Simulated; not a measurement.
# S6B2Tl2, PBE: a self-consistent calculation at fixed positions

Program: an electronic-structure code (development build), plane waves with its own PAW datasets. The cell is a known structure type with other elements put in, at an estimated volume. It was generated, and needn't be a real material.

## Input

Lengths are in Å, energies in eV and positions fractional. Keys for the starting density, mixing and convergence are left out.

```yaml
crystal:
  lattice:
    - [-2.720518, 0.0, 6.144999]
    - [5.893625, 0.0, 0.0]
    - [1.586553, 5.786863, 3.0725]
  atoms:
    - { symbol: S, position: [0.07831, 0.09689, 0.86722] }
    - { symbol: S, position: [0.94553, 0.46411, 0.13278] }
    - { symbol: B, position: [0.7241, 0.8051, 0.0478] }
    - { symbol: B, position: [0.7719, 0.3529, 0.9522] }
    - { symbol: S, position: [0.51661, 0.96001, 0.10538] }
    - { symbol: S, position: [0.62199, 0.56539, 0.89462] }
    - { symbol: S, position: [0.69343, 0.57983, 0.33474] }
    - { symbol: S, position: [0.02817, 0.41457, 0.66526] }
    - { symbol: Tl, position: [0.11348, 0.0855, 0.35108] }
    - { symbol: Tl, position: [0.46456, 0.93658, 0.64892] }
kpoints:
  mp_grid: { grid: [4, 4, 3], shift: [0.0, 0.5, 0.5] }
magnetization:
  spin_polarized: false
scf:
  occupations: { method: fermi_dirac, width: 0.0249 }
  lower_state_search: "off"
hamiltonian:
  pseudopotentials: { kind: paw }
  xc: pbe
basis:
  ecutwfc: 420
```

## Result

- Free energy: -28615.7553 eV per cell, -2861.5755 eV per atom (its zero depends on the PAW datasets)
- Energy extrapolated to zero smearing: -28615.7553 eV per cell
- Valence electrons: 68
- k-points at the start of the run: 24
- Spin: not polarised

Electrons near each atom are the smooth valence density's integral over a sphere (radii in Å: S 1.32, B 1.15, Tl 1.40). The spheres may overlap, only waves up to 11 Å⁻¹ are summed, and the values aren't ionic charges.

| Atom | Electrons |
|---|---|
| S 1 | 5.32 |
| S 2 | 5.32 |
| B 3 | 3.08 |
| B 4 | 3.08 |
| S 5 | 5.49 |
| S 6 | 5.49 |
| S 7 | 5.33 |
| S 8 | 5.33 |
| Tl 9 | 11.15 |
| Tl 10 | 11.15 |

Long-wave Fourier components of the smooth valence density, as the integral over the cell of the density times exp(-iG·r), in electrons:

| h k l | d, Å | Re | Im |
|---|---|---|---|
| 0 0 1 | 5.787 | 1.05 | 0.00 |
| 1 0 0 | 5.427 | 1.02 | 2.04 |
| 1 0 1 | 5.427 | 1.02 | 2.05 |
| 0 1 0 | 4.885 | 9.14 | -1.66 |
| 0 1 1 | 4.885 | -9.13 | 1.66 |
| 1 -1 1 | 3.883 | -5.00 | -9.76 |
| 1 -1 -1 | 3.883 | 5.00 | 9.76 |
| 1 0 2 | 3.267 | -1.34 | 13.7 |
| 1 0 -1 | 3.267 | -1.34 | 13.7 |
| 2 -1 0 | 3.179 | 12.2 | -1.59 |
| 2 -1 1 | 3.179 | -12.2 | 1.59 |
| 0 1 -1 | 3.137 | -3.95 | 0.35 |
| 0 1 2 | 3.137 | 3.96 | -0.35 |
| 2 0 1 | 3.072 | -7.34 | 6.79 |

This state isn't known to be the ground state.
